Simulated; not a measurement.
# SnRhHf, r2SCAN: a self-consistent calculation at fixed positions

Program: an electronic-structure code (development build), plane waves with its own PAW datasets. The cell is a crystal's, with a point defect. It was generated, and needn't be a real material.

## Input

Lengths are in Å, energies in eV and positions fractional. Keys for the starting density, mixing and convergence are left out.

```yaml
crystal:
  lattice:
    - [0.002184, 3.123518, 3.110738]
    - [3.120038, -0.012554, 3.125475]
    - [3.105762, 3.123979, 0.001723]
  atoms:
    - { symbol: Sn, position: [0.522028, 0.47537, 0.477788] }
    - { symbol: Rh, position: [0.973269, 0.001018, 0.06923] }
    - { symbol: Hf, position: [0.285205, 0.23606, 0.273858] }
kpoints:
  mp_grid: { grid: [5, 5, 5], shift: [0.5, 0.0, 0.0] }
magnetization:
  spin_polarized: false
scf:
  occupations: { method: fermi_dirac, width: 0.0312 }
  lower_state_search: "off"
hamiltonian:
  pseudopotentials: { kind: paw }
  xc: r2scan
basis:
  ecutwfc: 500
```

## Result

- Free energy: -28186.1493 eV per cell, -9395.3831 eV per atom (its zero depends on the PAW datasets)
- Energy extrapolated to zero smearing: -28186.1465 eV per cell
- Valence electrons: 57
- k-points at the start of the run: 63
- Spin: not polarised

Electrons near each atom are the smooth valence density's integral over a sphere (radii in Å: Sn 1.40, Rh 1.40, Hf 1.40). The spheres may overlap, only waves up to 11 Å⁻¹ are summed, and the values aren't ionic charges.

| Atom | Electrons |
|---|---|
| Sn 1 | 12.66 |
| Rh 2 | 16.42 |
| Hf 3 | 24.38 |

Long-wave Fourier components of the smooth valence density, as the integral over the cell of the density times exp(-iG·r), in electrons:

| h k l | d, Å | Re | Im |
|---|---|---|---|
| 0 1 0 | 3.618 | 4.66 | -20.8 |
| 1 1 1 | 3.599 | 7.96 | 13.7 |
| 0 0 1 | 3.596 | -1.10 | -25.6 |
| 1 0 0 | 3.595 | -1.47 | -15.4 |
| 1 0 1 | 3.130 | 2.51 | 3.60 |
| 1 1 0 | 3.117 | 1.67 | 4.34 |
| 0 1 1 | 3.112 | 0.24 | -1.21 |
| 0 1 -1 | 2.213 | 26.2 | 6.50 |
| 1 -1 0 | 2.211 | 26.2 | -4.48 |
| 1 2 1 | 2.208 | 26.3 | -2.95 |
| 2 1 1 | 2.204 | 25.3 | -7.18 |
| 1 1 2 | 2.203 | 23.7 | -8.94 |
| 1 0 -1 | 2.196 | 25.4 | 1.76 |
| 1 -1 1 | 1.891 | -3.93 | -10.9 |

This state isn't known to be the ground state.
